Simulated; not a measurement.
# Hg2Rb, a composed functional: a self-consistent calculation at fixed positions

Program: an electronic-structure code (development build), plane waves with its own PAW datasets. The cell is a known structure type with other elements put in, then strained and with its atoms displaced. It was generated, and needn't be a real material.

## Input

Lengths are in Å, energies in eV and positions fractional. Keys for the starting density, mixing and convergence are left out.

```yaml
crystal:
  lattice:
    - [2.785341, 4.787632, 0.009216]
    - [-2.704337, 4.740864, 0.061446]
    - [-0.03355, 0.026206, 3.627558]
  atoms:
    - { symbol: Hg, position: [0.345095, 0.318745, 0.517025] }
    - { symbol: Hg, position: [0.69035, 0.660326, 0.482154] }
    - { symbol: Rb, position: [0.004003, 0.996812, 0.989288] }
kpoints:
  mp_grid: { grid: [4, 4, 5], shift: [0.0, 0.5, 0.5] }
magnetization:
  spin_polarized: false
scf:
  occupations: { method: fermi_dirac, width: 0.1264 }
  lower_state_search: "off"
hamiltonian:
  pseudopotentials: { kind: paw }
  xc: { exchange: r2scan, correlation: pbe }
basis:
  ecutwfc: 500
```

## Result

- Free energy: -30930.1490 eV per cell, -10310.0497 eV per atom (its zero depends on the PAW datasets)
- Energy extrapolated to zero smearing: -30930.1095 eV per cell
- Valence electrons: 49
- k-points at the start of the run: 40
- Spin: not polarised

Electrons near each atom are the smooth valence density's integral over a sphere (radii in Å: Hg 1.40, Rb 1.40). The spheres may overlap, only waves up to 11 Å⁻¹ are summed, and the values aren't ionic charges.

| Atom | Electrons |
|---|---|
| Hg 1 | 18.55 |
| Hg 2 | 18.55 |
| Rb 3 | 7.50 |

Long-wave Fourier components of the smooth valence density, as its integral over the cell times exp(-iG·r), in electrons:

| h k l | d, Å | Re | Im |
|---|---|---|---|
| 1 0 0 | 4.791 | -9.00 | 1.55 |
| 1 1 0 | 4.763 | -11.9 | 0.80 |
| 0 1 0 | 4.721 | -9.37 | -0.90 |
| 0 0 1 | 3.627 | -23.4 | 0.27 |
| 0 1 1 | 2.909 | 17.9 | 1.30 |
| 1 1 1 | 2.906 | 15.2 | -0.24 |
| 1 0 -1 | 2.905 | 12.9 | -1.39 |
| 1 0 1 | 2.879 | 17.4 | -1.31 |
| 1 1 -1 | 2.865 | 19.3 | -1.03 |
| 0 1 -1 | 2.844 | 12.9 | 0.39 |
| 2 1 0 | 2.769 | 26.6 | -3.74 |
| 1 -1 0 | 2.744 | 26.4 | -4.24 |
| 1 2 0 | 2.728 | 26.5 | 0.52 |
| 2 0 0 | 2.396 | -8.06 | 2.34 |

This state isn't known to be the ground state.
